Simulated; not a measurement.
# BiK2NaF6, a composed functional: a self-consistent calculation at fixed positions

Program: an electronic-structure code (development build), plane waves with its own PAW datasets. The cell is a known structure type with other elements put in, then strained and with its atoms displaced. It was generated, and needn't be a real material.

## Input

Lengths are in Å, energies in eV and positions fractional. Keys for the starting density, mixing and convergence are left out.

```yaml
crystal:
  lattice:
    - [0.015987, 4.501262, 4.575503]
    - [4.474088, -0.021741, 4.613231]
    - [4.470703, 4.535606, -0.018357]
  atoms:
    - { symbol: Bi, position: [0.035723, 0.014391, 0.948716] }
    - { symbol: K, position: [0.216434, 0.26384, 0.29305] }
    - { symbol: K, position: [0.784317, 0.721162, 0.718576] }
    - { symbol: Na, position: [0.49031, 0.483941, 0.501772] }
    - { symbol: F, position: [0.786583, 0.226636, 0.226353] }
    - { symbol: F, position: [0.211953, 0.795096, 0.22791] }
    - { symbol: F, position: [0.206548, 0.763144, 0.764683] }
    - { symbol: F, position: [0.707362, 0.286484, 0.741407] }
    - { symbol: F, position: [0.240935, 0.247044, 0.725713] }
    - { symbol: F, position: [0.742314, 0.787983, 0.228575] }
kpoints:
  mp_grid: { grid: [4, 4, 4], shift: [0.5, 0.0, 0.0] }
magnetization:
  spin_polarized: false
scf:
  occupations: { method: fermi_dirac }
  lower_state_search: "off"
hamiltonian:
  pseudopotentials: { kind: paw }
  xc: { exchange: r2scan, correlation: pbesol }
basis:
  ecutwfc: 500
```

## Result

- Free energy: -21884.7901 eV per cell, -2188.4790 eV per atom (its zero depends on the PAW datasets)
- Energy extrapolated to zero smearing: -21884.7901 eV per cell
- Valence electrons: 84
- k-points at the start of the run: 32
- Spin: not polarised

Electrons near each atom are the smooth valence density's integral over a sphere (radii in Å: Bi 1.40, K 1.40, Na 1.40, F 0.96). The spheres may overlap, only waves up to 11 Å⁻¹ are summed, and the values aren't ionic charges.

| Atom | Electrons |
|---|---|
| Bi 1 | 12.98 |
| K 2 | 7.79 |
| K 3 | 7.78 |
| Na 4 | 8.40 |
| F 5 | 6.75 |
| F 6 | 6.76 |
| F 7 | 6.81 |
| F 8 | 6.73 |
| F 9 | 6.81 |
| F 10 | 6.71 |

Long-wave Fourier components of the smooth valence density, as its integral over the cell times exp(-iG·r), in electrons:

| h k l | d, Å | Re | Im |
|---|---|---|---|
| 0 1 0 | 5.256 | 5.30 | -2.21 |
| 0 0 1 | 5.251 | 1.80 | 3.83 |
| 1 1 1 | 5.224 | 7.51 | -0.76 |
| 1 0 0 | 5.199 | 9.46 | -2.69 |
| 1 1 0 | 4.603 | 17.5 | -1.29 |
| 1 0 1 | 4.529 | 18.3 | 0.70 |
| 0 1 1 | 4.464 | 18.7 | 0.54 |
| 0 1 -1 | 3.248 | 14.8 | 5.22 |
| 1 2 1 | 3.212 | 14.1 | -1.34 |
| 2 1 1 | 3.209 | 14.5 | -4.66 |
| 1 0 -1 | 3.198 | 12.7 | -0.59 |
| 1 1 2 | 3.184 | 12.8 | 2.55 |
| 1 -1 0 | 3.175 | 15.5 | -5.49 |
| 1 2 0 | 2.776 | -1.34 | -4.31 |

This state isn't known to be the ground state.
